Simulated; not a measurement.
# Si2Ir2, r2SCAN0: a self-consistent calculation at fixed positions

Program: an electronic-structure code (development build), plane waves with its own PAW datasets. The cell is a crystal's, with a point defect. It was generated, and needn't be a real material.

## Input

Lengths are in Å, energies in eV and positions fractional. Keys for the starting density, mixing and convergence are left out.

```yaml
crystal:
  lattice:
    - [-0.030945, 4.179705, -0.042141]
    - [4.090884, -0.030945, 0.010974]
    - [2.016792, 2.124981, -4.986996]
  atoms:
    - { symbol: Si, position: [0.412633, 0.387015, 0.23828] }
    - { symbol: Si, position: [0.619942, 0.663341, 0.729954] }
    - { symbol: Ir, position: [0.757126, 0.245563, 0.51203] }
    - { symbol: Ir, position: [0.22934, 0.747926, 0.506194] }
kpoints:
  mp_grid: { grid: [3, 3, 3], shift: [0, 0, 0] }
magnetization:
  spin_polarized: false
scf:
  occupations: { method: fermi_dirac }
hamiltonian:
  pseudopotentials: { kind: paw }
  xc: r2scan0
basis:
  ecutwfc: 500
```

## Result

The hybrid ran on the mesh above. Its free energy and density were then corrected to a 5×5×4 mesh, by adding the change that an r2SCAN run showed between the two meshes.

- Free energy: -25168.8337 eV per cell, -6292.2084 eV per atom (its zero depends on the PAW datasets)
- Valence electrons: 42
- k-points at the start of the run: 14
- Spin: not polarised

Electrons near each atom are the smooth valence density's integral over a sphere (radii in Å: Si 1.40, Ir 1.40). The spheres may overlap, only waves up to 11 Å⁻¹ are summed, and the values aren't ionic charges.

| Atom | Electrons |
|---|---|
| Si 1 | 3.51 |
| Si 2 | 4.04 |
| Ir 3 | 16.19 |
| Ir 4 | 16.16 |

Long-wave Fourier components of the smooth valence density, as the integral over the cell of the density times exp(-iG·r), in electrons:

| h k l | d, Å | Re | Im |
|---|---|---|---|
| 0 0 1 | 4.971 | -27.8 | 1.60 |
| 1 0 1 | 3.880 | -4.63 | 0.01 |
| 1 0 0 | 3.825 | -0.61 | 0.38 |
| 0 1 0 | 3.790 | -1.92 | 0.36 |
| 0 1 1 | 3.776 | -2.23 | 0.12 |
| 1 -1 0 | 2.945 | -17.6 | -0.30 |
| 1 1 1 | 2.902 | -17.3 | -0.47 |
| 1 0 2 | 2.622 | 3.22 | -0.07 |
| 0 1 -1 | 2.581 | 0.50 | -0.26 |
| 1 0 -1 | 2.571 | -0.26 | -0.26 |
| 0 1 2 | 2.568 | 0.40 | 0.04 |
| 1 -1 1 | 2.554 | 16.2 | -0.61 |
| 1 1 2 | 2.517 | 16.1 | -0.77 |
| 1 -1 -1 | 2.514 | 16.3 | 1.24 |

This state isn't known to be the ground state.
